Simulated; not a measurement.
# Si2Ce5Ag2P4, r2SCAN: a self-consistent calculation at fixed positions

Program: an electronic-structure code (development build), plane waves with its own PAW datasets. The cell is a stack of two films. It was generated, and needn't be a real material.

## Input

Lengths are in Å, energies in eV and positions fractional. Keys for the starting density, mixing and convergence are left out.

```yaml
crystal:
  lattice:
    - [4.150497, -0.032695, 0.013119]
    - [-0.032695, 4.213761, 0.006155]
    - [0.054548, 0.025593, 17.755967]
  atoms:
    - { symbol: Si, position: [0.812, 0.753632, 0.026741] }
    - { symbol: Si, position: [0.329955, 0.263143, 0.190534] }
    - { symbol: Ce, position: [0.906627, 0.762619, 0.259127] }
    - { symbol: Ag, position: [0.353371, 0.768819, 0.124867] }
    - { symbol: Ag, position: [0.860366, 0.279022, 0.115518] }
    - { symbol: Ce, position: [0.990773, 0.281402, 0.387314] }
    - { symbol: Ce, position: [0.531221, 0.752101, 0.548378] }
    - { symbol: Ce, position: [0.946284, 0.2761, 0.728431] }
    - { symbol: Ce, position: [0.449343, 0.764151, 0.890304] }
    - { symbol: P, position: [0.469619, 0.759603, 0.404043] }
    - { symbol: P, position: [0.938576, 0.297505, 0.54537] }
    - { symbol: P, position: [0.498018, 0.781815, 0.71977] }
    - { symbol: P, position: [0.978279, 0.290341, 0.893647] }
kpoints:
  mp_grid: { grid: [4, 4, 1], shift: [0.0, 0.0, 0.5] }
magnetization:
  spin_polarized: false
scf:
  occupations: { method: fermi_dirac }
  lower_state_search: standard
hamiltonian:
  pseudopotentials: { kind: paw }
  xc: r2scan
basis:
  ecutwfc: 500
```

## Result

- Free energy: -52481.0974 eV per cell, -4037.0075 eV per atom (its zero depends on the PAW datasets)
- Energy extrapolated to zero smearing: -52480.6390 eV per cell
- Valence electrons: 126
- k-points at the start of the run: 10
- Spin: not polarised

Electrons near each atom are the smooth valence density's integral over a sphere (radii in Å: Si 1.40, Ce 1.40, Ag 1.40, P 1.39). The spheres may overlap, only waves up to 11 Å⁻¹ are summed, and the values aren't ionic charges.

| Atom | Electrons |
|---|---|
| Si 1 | 3.11 |
| Si 2 | 3.62 |
| Ce 3 | 9.40 |
| Ag 4 | 18.37 |
| Ag 5 | 18.32 |
| Ce 6 | 9.40 |
| Ce 7 | 9.39 |
| Ce 8 | 9.24 |
| Ce 9 | 9.27 |
| P 10 | 4.67 |
| P 11 | 4.66 |
| P 12 | 4.57 |
| P 13 | 4.48 |

Long-wave Fourier components of the smooth valence density, as its integral over the cell times exp(-iG·r), in electrons:

| h k l | d, Å | Re | Im |
|---|---|---|---|
| 0 0 1 | 17.756 | 13.6 | -20.3 |
| 0 0 2 | 8.878 | -3.16 | -21.8 |
| 0 0 3 | 5.918 | -22.9 | -18.6 |
| 0 0 4 | 4.439 | -27.9 | 0.35 |
| 0 1 0 | 4.213 | -3.32 | 7.51 |
| 1 0 0 | 4.150 | 5.94 | 6.37 |
| 0 1 1 | 4.102 | 4.05 | 2.65 |
| 0 1 -1 | 4.097 | -2.53 | 2.39 |
| 1 0 1 | 4.047 | -1.51 | -10.4 |
| 1 0 -1 | 4.035 | -0.84 | 4.91 |
| 0 1 2 | 3.811 | -0.64 | 2.48 |
| 0 1 -2 | 3.802 | -1.36 | 1.89 |
| 1 0 2 | 3.769 | -7.39 | 2.71 |
| 1 0 -2 | 3.751 | -11.5 | -2.51 |

This state isn't known to be the ground state.
